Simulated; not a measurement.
# O2LiCr, PBE: a self-consistent calculation at fixed positions

Program: an electronic-structure code (development build), plane waves with its own PAW datasets. The cell is strained, with displaced atoms. It was generated, and needn't be a real material.

## Input

Lengths are in Å, energies in eV and positions fractional. Keys for the starting density, mixing and convergence are left out.

```yaml
crystal:
  lattice:
    - [2.886436, 0.056598, -0.009656]
    - [-1.394203, 2.431423, 0.042381]
    - [-0.048687, -1.567908, 4.684502]
  atoms:
    - { symbol: O, position: [0.228089, 0.479462, 0.753854] }
    - { symbol: O, position: [0.814648, 0.52379, 0.233381] }
    - { symbol: Li, position: [0.027141, 0.083265, 0.038609] }
    - { symbol: Cr, position: [0.48601, 0.996851, 0.485758] }
kpoints:
  mp_grid: { grid: [7, 8, 4], shift: [0.5, 0.0, 0.5] }
magnetization:
  spin_polarized: false
scf:
  occupations: { method: fermi_dirac }
  lower_state_search: "off"
hamiltonian:
  pseudopotentials: { kind: paw }
  xc: pbe
basis:
  ecutwfc: 420
```

## Result

- Free energy: -4719.0027 eV per cell, -1179.7507 eV per atom (its zero depends on the PAW datasets)
- Energy extrapolated to zero smearing: -4718.9474 eV per cell
- Valence electrons: 29
- k-points at the start of the run: 112
- Spin: not polarised

Electrons near each atom are the smooth valence density's integral over a sphere (radii in Å: O 0.95, Li 1.40, Cr 1.40). The spheres may overlap, only waves up to 11 Å⁻¹ are summed, and the values aren't ionic charges.

| Atom | Electrons |
|---|---|
| O 1 | 5.65 |
| O 2 | 5.76 |
| Li 3 | 4.50 |
| Cr 4 | 13.94 |

Long-wave Fourier components of the smooth valence density, as the integral over the cell of the density times exp(-iG·r), in electrons:

| h k l | d, Å | Re | Im |
|---|---|---|---|
| 0 0 1 | 4.708 | -8.48 | -1.55 |
| 1 0 0 | 2.496 | -4.36 | -1.27 |
| 1 -1 0 | 2.419 | -7.33 | 0.16 |
| 0 1 -1 | 2.409 | -7.80 | 0.13 |
| 1 0 -1 | 2.377 | 2.62 | 1.36 |
| 0 0 2 | 2.354 | 1.83 | 0.01 |
| 0 1 0 | 2.343 | 1.90 | -0.62 |
| 1 -1 1 | 2.296 | 2.00 | 1.99 |
| 1 0 1 | 2.067 | 14.3 | 0.01 |
| 1 -1 -1 | 2.031 | 13.9 | -0.29 |
| 0 1 -2 | 1.988 | 13.7 | -1.63 |
| 0 1 1 | 1.883 | -4.70 | -1.65 |
| 1 0 -2 | 1.877 | -6.92 | 1.45 |
| 1 -1 2 | 1.829 | -4.34 | -1.62 |

This state isn't known to be the ground state. Spin polarisation was switched off, and a magnetic state may lie much lower.
